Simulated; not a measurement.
# Ti8O23Sr8, PBE +U: a self-consistent calculation at fixed positions

Program: an electronic-structure code (development build), plane waves with its own PAW datasets. The cell is a crystal's, with a point defect. It was generated, and needn't be a real material.

## Input

Lengths are in Å, energies in eV and positions fractional. Keys for the starting density, mixing and convergence are left out.

```yaml
crystal:
  lattice:
    - [7.88870446, 0.0, 0.0]
    - [0.0, 7.88870446, 0.0]
    - [0.0, 0.0, 7.88870446]
  atoms:
    - { symbol: Ti, position: [0.0, 0.0, 0.0] }
    - { symbol: Ti, position: [0.0, 0.0, 0.5] }
    - { symbol: Ti, position: [0.0, 0.5, 0.0] }
    - { symbol: Ti, position: [0.0, 0.5, 0.5] }
    - { symbol: Ti, position: [0.5, 0.0, 0.0] }
    - { symbol: Ti, position: [0.5, 0.0, 0.5] }
    - { symbol: Ti, position: [0.5, 0.5, 0.0] }
    - { symbol: Ti, position: [0.5, 0.5, 0.5] }
    - { symbol: O, position: [0.25, 0.0, 0.0] }
    - { symbol: O, position: [0.25, 0.0, 0.5] }
    - { symbol: O, position: [0.241246711, 0.5, 0.0] }
    - { symbol: O, position: [0.25, 0.5, 0.5] }
    - { symbol: O, position: [0.75, 0.0, 0.0] }
    - { symbol: O, position: [0.75, 0.0, 0.5] }
    - { symbol: O, position: [0.758753289, 0.5, 0.0] }
    - { symbol: O, position: [0.75, 0.5, 0.5] }
    - { symbol: O, position: [0.0, 0.25, 0.0] }
    - { symbol: O, position: [0.0, 0.25, 0.5] }
    - { symbol: O, position: [0.0, 0.75, 0.0] }
    - { symbol: O, position: [0.0, 0.75, 0.5] }
    - { symbol: O, position: [0.5, 0.241246711, 0.0] }
    - { symbol: O, position: [0.5, 0.25, 0.5] }
    - { symbol: O, position: [0.5, 0.758753289, 0.0] }
    - { symbol: O, position: [0.5, 0.75, 0.5] }
    - { symbol: O, position: [0.0, 0.0, 0.25] }
    - { symbol: O, position: [0.0, 0.0, 0.75] }
    - { symbol: O, position: [0.0, 0.5, 0.25] }
    - { symbol: O, position: [0.0, 0.5, 0.75] }
    - { symbol: O, position: [0.5, 0.0, 0.25] }
    - { symbol: O, position: [0.5, 0.0, 0.75] }
    - { symbol: O, position: [0.5, 0.5, 0.258753289] }
    - { symbol: Sr, position: [0.25, 0.25, 0.25] }
    - { symbol: Sr, position: [0.25, 0.25, 0.75] }
    - { symbol: Sr, position: [0.25, 0.75, 0.25] }
    - { symbol: Sr, position: [0.25, 0.75, 0.75] }
    - { symbol: Sr, position: [0.75, 0.25, 0.25] }
    - { symbol: Sr, position: [0.75, 0.25, 0.75] }
    - { symbol: Sr, position: [0.75, 0.75, 0.25] }
    - { symbol: Sr, position: [0.75, 0.75, 0.75] }
kpoints:
  mp_grid: { grid: [3, 3, 3], shift: [0.0, 0.0, 0.0] }
magnetization:
  spin_polarized: true
  initial_magnetization: 1.0
scf:
  occupations: { method: fermi_dirac, width: 0.0709 }
hamiltonian:
  pseudopotentials: { kind: paw }
  xc: pbe
  hubbard:
    projectors: all-electron-ortho-atomic
    sites: [{ species: Ti, l: d, u_eff: 3.68 }]
basis:
  ecutwfc: 420
total_charge: 1
```

## Result

- Free energy: -61450.4775 eV per cell, -1575.6533 eV per atom (its zero depends on the PAW datasets)
- Energy extrapolated to zero smearing: -61450.4774 eV per cell
- Valence electrons: 313
- k-points at the start of the run: 6
- Spin: collinear

Electrons near each atom are the smooth valence density's integral over a sphere (radii in Å: Ti 1.40, O 0.95, Sr 1.40). The spheres may overlap, only waves up to 11 Å⁻¹ are summed, and the values aren't ionic charges. The spin moments are the program's own, from other spheres that don't overlap.

| Atom | Electrons | Spin moment, μB |
|---|---|---|
| Ti 1 | 11.79 | 0.00 |
| Ti 2 | 11.79 | 0.00 |
| Ti 3 | 12.01 | 0.00 |
| Ti 4 | 11.79 | 0.00 |
| Ti 5 | 12.01 | 0.00 |
| Ti 6 | 11.79 | 0.00 |
| Ti 7 | 11.17 | 0.30 |
| Ti 8 | 11.67 | 0.09 |
| O 9 | 5.74 | 0.00 |
| O 10 | 5.73 | 0.00 |
| O 11 | 5.73 | -0.01 |
| O 12 | 5.73 | 0.00 |
| O 13 | 5.74 | 0.00 |
| O 14 | 5.73 | 0.00 |
| O 15 | 5.73 | -0.01 |
| O 16 | 5.73 | 0.00 |
| O 17 | 5.74 | 0.00 |
| O 18 | 5.73 | 0.00 |
| O 19 | 5.74 | 0.00 |
| O 20 | 5.73 | 0.00 |
| O 21 | 5.73 | -0.01 |
| O 22 | 5.73 | 0.00 |
| O 23 | 5.73 | -0.01 |
| O 24 | 5.73 | 0.00 |
| O 25 | 5.73 | 0.00 |
| O 26 | 5.73 | 0.01 |
| O 27 | 5.73 | 0.00 |
| O 28 | 5.73 | 0.00 |
| O 29 | 5.73 | 0.00 |
| O 30 | 5.73 | 0.00 |
| O 31 | 5.71 | -0.01 |
| Sr 32 | 8.03 | 0.00 |
| Sr 33 | 8.04 | 0.01 |
| Sr 34 | 8.03 | 0.00 |
| Sr 35 | 8.04 | 0.01 |
| Sr 36 | 8.03 | 0.00 |
| Sr 37 | 8.04 | 0.01 |
| Sr 38 | 8.03 | 0.00 |
| Sr 39 | 8.04 | 0.01 |

Long-wave Fourier components of the smooth valence density, as its integral over the cell times exp(-iG·r), in electrons:

| h k l | d, Å | Re | Im |
|---|---|---|---|
| 0 0 1 | 7.889 | -0.31 | -5.88 |
| 0 1 0 | 7.889 | 6.66 | 0.00 |
| 1 0 0 | 7.889 | 6.66 | 0.00 |
| 0 1 1 | 5.578 | 0.95 | 5.67 |
| 0 1 -1 | 5.578 | 0.95 | -5.67 |
| 1 0 1 | 5.578 | 0.95 | 5.67 |
| 1 0 -1 | 5.578 | 0.95 | -5.67 |
| 1 1 0 | 5.578 | -6.96 | 0.00 |
| 1 -1 0 | 5.578 | -6.96 | 0.00 |
| 1 1 1 | 4.554 | -1.50 | -5.47 |
| 1 1 -1 | 4.554 | -1.50 | 5.47 |
| 1 -1 1 | 4.554 | -1.50 | -5.47 |
| 1 -1 -1 | 4.554 | -1.50 | 5.47 |
| 0 0 2 | 3.944 | 65.9 | 0.61 |

This state isn't known to be the ground state.
